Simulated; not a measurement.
# Na2F2, a composed functional: a self-consistent calculation at fixed positions

Program: an electronic-structure code (development build), plane waves with its own PAW datasets. The cell is a known structure type with other elements put in, at an estimated volume, with no exact symmetry. It was generated, and needn't be a real material.

## Input

Lengths are in Å, energies in eV and positions fractional. Keys for the starting density, mixing and convergence are left out.

```yaml
crystal:
  lattice:
    - [-2.37112541, -0.03553623, 2.3330521]
    - [2.32422549, 0.0029054, 2.28615218]
    - [0.03844264, 4.72460966, -0.03263083]
  atoms:
    - { symbol: Na, position: [0.993245, 0.987834, 0.991619] }
    - { symbol: Na, position: [0.493036, 0.513212, 0.507928] }
    - { symbol: F, position: [0.011358, 0.993576, 0.51001] }
    - { symbol: F, position: [0.50574, 0.500973, 0.006447] }
kpoints:
  mp_grid: { grid: [5, 6, 4], shift: [0.5, 0.5, 0.5] }
magnetization:
  spin_polarized: false
scf:
  occupations: { method: fermi_dirac }
  lower_state_search: "off"
hamiltonian:
  pseudopotentials: { kind: paw }
  xc: { exchange: { b88: 0.56, pbe: 0.44 }, correlation: pbesol }
basis:
  ecutwfc: 420
```

## Result

- Free energy: -4605.4688 eV per cell, -1151.3672 eV per atom (its zero depends on the PAW datasets)
- Energy extrapolated to zero smearing: -4605.4688 eV per cell
- Valence electrons: 32
- k-points at the start of the run: 60
- Spin: not polarised

Electrons near each atom are the smooth valence density's integral over a sphere (radii in Å: Na 1.40, F 0.96). The spheres may overlap, only waves up to 11 Å⁻¹ are summed, and the values aren't ionic charges.

| Atom | Electrons |
|---|---|
| Na 1 | 8.42 |
| Na 2 | 8.42 |
| F 3 | 6.72 |
| F 4 | 6.72 |

Long-wave Fourier components of the smooth valence density, as its integral over the cell times exp(-iG·r), in electrons:

| h k l | d, Å | Re | Im |
|---|---|---|---|
| 0 0 1 | 4.724 | 0.01 | 0.93 |
| 1 0 0 | 3.325 | -0.01 | -0.22 |
| 0 1 0 | 3.260 | 0.00 | 1.37 |
| 1 0 -1 | 2.747 | 2.25 | 0.56 |
| 1 0 1 | 2.692 | 2.34 | 1.67 |
| 0 1 1 | 2.685 | 2.21 | 0.34 |
| 0 1 -1 | 2.681 | 2.34 | -0.78 |
| 0 0 2 | 2.362 | 21.3 | -0.94 |
| 1 -1 0 | 2.347 | 21.2 | -0.12 |
| 1 1 0 | 2.309 | 21.0 | 0.13 |
| 1 -1 -1 | 2.116 | 0.07 | -1.21 |
| 1 -1 1 | 2.089 | 0.07 | 0.12 |
| 1 1 -1 | 2.086 | -0.01 | 0.16 |
| 1 1 1 | 2.063 | -0.06 | 1.47 |

This state isn't known to be the ground state.
